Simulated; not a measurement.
# Ca2C2O6, PBE: a self-consistent calculation at fixed positions

Program: an electronic-structure code (development build), plane waves with its own PAW datasets. The cell matches entry 9016464 of the Crystallography Open Database, at 0.982 times its volume per atom.

## Input

Lengths are in Å, energies in eV and positions fractional. Keys for the starting density, mixing and convergence are left out.

```yaml
crystal:
  lattice:
    - [2.47337446, 1.42800293, 5.72935392]
    - [-2.47337446, 1.42800293, 5.72935392]
    - [0.0, -2.85600586, 5.72935392]
  atoms:
    - { symbol: Ca, position: [0.0, 0.0, 0.0] }
    - { symbol: Ca, position: [0.5, 0.5, 0.5] }
    - { symbol: C, position: [0.25, 0.25, 0.25] }
    - { symbol: C, position: [0.75, 0.75, 0.75] }
    - { symbol: O, position: [0.5029, 0.9971, 0.25] }
    - { symbol: O, position: [0.25, 0.5029, 0.9971] }
    - { symbol: O, position: [0.9971, 0.25, 0.5029] }
    - { symbol: O, position: [0.4971, 0.0029, 0.75] }
    - { symbol: O, position: [0.75, 0.4971, 0.0029] }
    - { symbol: O, position: [0.0029, 0.75, 0.4971] }
kpoints:
  mp_grid: { grid: [4, 4, 4], shift: [0.5, 0.5, 0.5] }
magnetization:
  spin_polarized: false
scf:
  occupations: { method: fermi_dirac }
hamiltonian:
  pseudopotentials: { kind: paw }
  xc: pbe
basis:
  ecutwfc: 420
```

## Result

- Free energy: -7547.7334 eV per cell, -754.7733 eV per atom (its zero depends on the PAW datasets)
- Energy extrapolated to zero smearing: -7547.7334 eV per cell
- Valence electrons: 64
- k-points at the start of the run: 10
- Spin: not polarised

Electrons near each atom are the smooth valence density's integral over a sphere (radii in Å: Ca 1.40, C 1.06, O 0.95). The spheres may overlap, only waves up to 11 Å⁻¹ are summed, and the values aren't ionic charges.

| Atom | Electrons |
|---|---|
| Ca 1 | 8.54 |
| Ca 2 | 8.54 |
| C 3 | 6.42 |
| C 4 | 6.42 |
| O 5 | 6.05 |
| O 6 | 6.05 |
| O 7 | 6.05 |
| O 8 | 6.05 |
| O 9 | 6.05 |
| O 10 | 6.05 |

Long-wave Fourier components of the smooth valence density, as its integral over the cell times exp(-iG·r), in electrons:

| h k l | d, Å | Re | Im |
|---|---|---|---|
| 1 1 0 | 3.834 | -1.37 | 0.00 |
| 0 1 1 | 3.834 | -1.37 | 0.00 |
| 1 0 1 | 3.834 | -1.37 | 0.00 |
| 1 2 1 | 3.034 | 24.1 | 0.00 |
| 2 1 1 | 3.034 | 24.1 | 0.00 |
| 1 1 2 | 3.034 | 24.1 | 0.00 |
| 2 2 2 | 2.865 | -19.4 | 0.00 |
| 1 -1 0 | 2.473 | 4.40 | 0.00 |
| 0 1 -1 | 2.473 | 4.40 | 0.00 |
| 1 0 -1 | 2.473 | 4.40 | 0.00 |
| 0 2 1 | 2.271 | 14.6 | 0.00 |
| 2 0 1 | 2.271 | -14.6 | 0.00 |
| 1 2 0 | 2.271 | -14.6 | 0.00 |
| 2 1 0 | 2.271 | 14.6 | 0.00 |

This state isn't known to be the ground state.
